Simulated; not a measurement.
# V5Er6Ge4, PBE: a self-consistent calculation at fixed positions

Program: an electronic-structure code (development build), plane waves with its own PAW datasets. The system is an isolated atom, molecule or cluster in a periodic box.

## Input

Lengths are in Å, energies in eV and positions fractional. Keys for the starting density, mixing and convergence are left out.

```yaml
crystal:
  lattice:
    - [17.958183, 0.0, 0.0]
    - [0.0, 16.526172, 0.0]
    - [0.0, 0.0, 17.167898]
  atoms:
    - { symbol: V, position: [0.662392568, 0.483817397, 0.556242887] }
    - { symbol: Er, position: [0.581396098, 0.647622053, 0.596826821] }
    - { symbol: V, position: [0.486404523, 0.348848776, 0.622171676] }
    - { symbol: Ge, position: [0.560783729, 0.47950065, 0.656971894] }
    - { symbol: Er, position: [0.402697302, 0.521750831, 0.665591223] }
    - { symbol: Ge, position: [0.605788855, 0.504335564, 0.405540504] }
    - { symbol: V, position: [0.680307538, 0.635800909, 0.452440399] }
    - { symbol: Er, position: [0.504705095, 0.652605849, 0.410275757] }
    - { symbol: Ge, position: [0.427341485, 0.377108795, 0.477552744] }
    - { symbol: Er, position: [0.581146734, 0.347394151, 0.461419039] }
    - { symbol: Er, position: [0.463732251, 0.465235099, 0.334408777] }
    - { symbol: V, position: [0.49422284, 0.505050868, 0.512853748] }
    - { symbol: Ge, position: [0.430618992, 0.634972003, 0.55256912] }
    - { symbol: Er, position: [0.328821155, 0.532341275, 0.464669681] }
    - { symbol: V, position: [0.319692462, 0.377847328, 0.570982683] }
kpoints:
  mp_grid: { grid: [1, 1, 1], shift: [0.0, 0.0, 0.0] }
magnetization:
  spin_polarized: false
scf:
  occupations: { method: fermi_dirac }
  lower_state_search: "off"
hamiltonian:
  pseudopotentials: { kind: paw }
  xc: pbe
basis:
  ecutwfc: 420
```

## Result

- Free energy: -104240.4751 eV per cell, -6949.3650 eV per atom (its zero depends on the PAW datasets)
- Energy extrapolated to zero smearing: -104238.4236 eV per cell
- Valence electrons: 253
- k-points at the start of the run: 1
- Spin: not polarised

Electrons near each atom are the smooth valence density's integral over a sphere (radii in Å: V 1.40, Er 1.40, Ge 1.40). The spheres may overlap, only waves up to 11 Å⁻¹ are summed, and the values aren't ionic charges.

| Atom | Electrons |
|---|---|
| V 1 | 11.79 |
| Er 2 | 20.01 |
| V 3 | 11.74 |
| Ge 4 | 12.96 |
| Er 5 | 20.01 |
| Ge 6 | 12.96 |
| V 7 | 11.71 |
| Er 8 | 20.03 |
| Ge 9 | 13.08 |
| Er 10 | 20.04 |
| Er 11 | 20.01 |
| V 12 | 12.13 |
| Ge 13 | 13.09 |
| Er 14 | 20.00 |
| V 15 | 11.74 |

Long-wave Fourier components of the smooth valence density, as its integral over the cell times exp(-iG·r), in electrons:

| h k l | d, Å | Re | Im |
|---|---|---|---|
| 1 0 0 | 17.958 | -200 | -3.42 |
| 0 0 1 | 17.168 | -204 | 13.4 |
| 0 1 0 | 16.526 | -199 | 8.65 |
| 1 0 1 | 12.409 | 164 | -9.35 |
| 1 0 -1 | 12.409 | 152 | 9.42 |
| 1 1 0 | 12.161 | 144 | 1.86 |
| 1 -1 0 | 12.161 | 167 | 14.3 |
| 0 1 1 | 11.906 | 158 | -18.4 |
| 0 1 -1 | 11.906 | 156 | 2.88 |
| 1 1 1 | 9.923 | -113 | 5.40 |
| 1 1 -1 | 9.923 | -107 | -2.74 |
| 1 -1 1 | 9.923 | -135 | 0.72 |
| 1 -1 -1 | 9.923 | -125 | -20.5 |
| 2 0 0 | 8.979 | 89.4 | 0.13 |

This state isn't known to be the ground state.
